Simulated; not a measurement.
# O4La2Na2, PBE: a self-consistent calculation at fixed positions

Program: an electronic-structure code (development build), plane waves with its own PAW datasets. The cell is a known structure type with other elements put in, then strained and with its atoms displaced. It was generated, and needn't be a real material.

## Input

Lengths are in Å, energies in eV and positions fractional. Keys for the starting density, mixing and convergence are left out.

```yaml
crystal:
  lattice:
    - [-0.01267, 4.833983, 0.036073]
    - [4.842595, -0.01267, -0.021839]
    - [2.439608, 2.369949, -5.387988]
  atoms:
    - { symbol: O, position: [0.231603, 0.191558, 0.564791] }
    - { symbol: O, position: [0.919873, 0.476053, 0.094878] }
    - { symbol: O, position: [0.531142, 0.974203, 0.965133] }
    - { symbol: O, position: [0.772444, 0.812464, 0.429982] }
    - { symbol: La, position: [0.966134, 0.939927, 0.053861] }
    - { symbol: La, position: [0.783713, 0.245154, 0.506378] }
    - { symbol: Na, position: [0.512877, 0.48763, 0.025668] }
    - { symbol: Na, position: [0.310089, 0.827196, 0.528237] }
kpoints:
  mp_grid: { grid: [4, 4, 4], shift: [0.0, 0.5, 0.0] }
magnetization:
  spin_polarized: false
scf:
  occupations: { method: fermi_dirac }
  lower_state_search: "off"
hamiltonian:
  pseudopotentials: { kind: paw }
  xc: pbe
basis:
  ecutwfc: 420
```

## Result

- Free energy: -17751.9130 eV per cell, -2218.9891 eV per atom (its zero depends on the PAW datasets)
- Energy extrapolated to zero smearing: -17751.9130 eV per cell
- Valence electrons: 64
- k-points at the start of the run: 32
- Spin: not polarised

Electrons near each atom are the smooth valence density's integral over a sphere (radii in Å: O 0.95, La 1.40, Na 1.40). The spheres may overlap, only waves up to 11 Å⁻¹ are summed, and the values aren't ionic charges.

| Atom | Electrons |
|---|---|
| O 1 | 5.68 |
| O 2 | 5.74 |
| O 3 | 5.64 |
| O 4 | 5.78 |
| La 5 | 8.63 |
| La 6 | 8.43 |
| Na 7 | 8.47 |
| Na 8 | 8.87 |

Long-wave Fourier components of the smooth valence density, as its integral over the cell times exp(-iG·r), in electrons:

| h k l | d, Å | Re | Im |
|---|---|---|---|
| 0 0 1 | 5.394 | -0.47 | -4.25 |
| 1 0 0 | 4.436 | -1.64 | 5.13 |
| 0 1 1 | 4.433 | -4.81 | 6.09 |
| 0 1 0 | 4.403 | 6.48 | 1.90 |
| 1 0 1 | 4.387 | 4.73 | 0.50 |
| 1 -1 0 | 3.430 | 0.39 | -1.46 |
| 1 1 1 | 3.412 | 3.43 | 5.90 |
| 1 -1 -1 | 2.917 | 5.30 | 0.68 |
| 1 0 -1 | 2.906 | -9.41 | 10.1 |
| 0 1 2 | 2.900 | -0.59 | 7.33 |
| 1 1 0 | 2.889 | 1.97 | -5.97 |
| 1 1 2 | 2.878 | -0.40 | -9.14 |
| 0 1 -1 | 2.875 | -11.0 | -4.63 |
| 1 -1 1 | 2.872 | 4.03 | -3.85 |

This state isn't known to be the ground state.
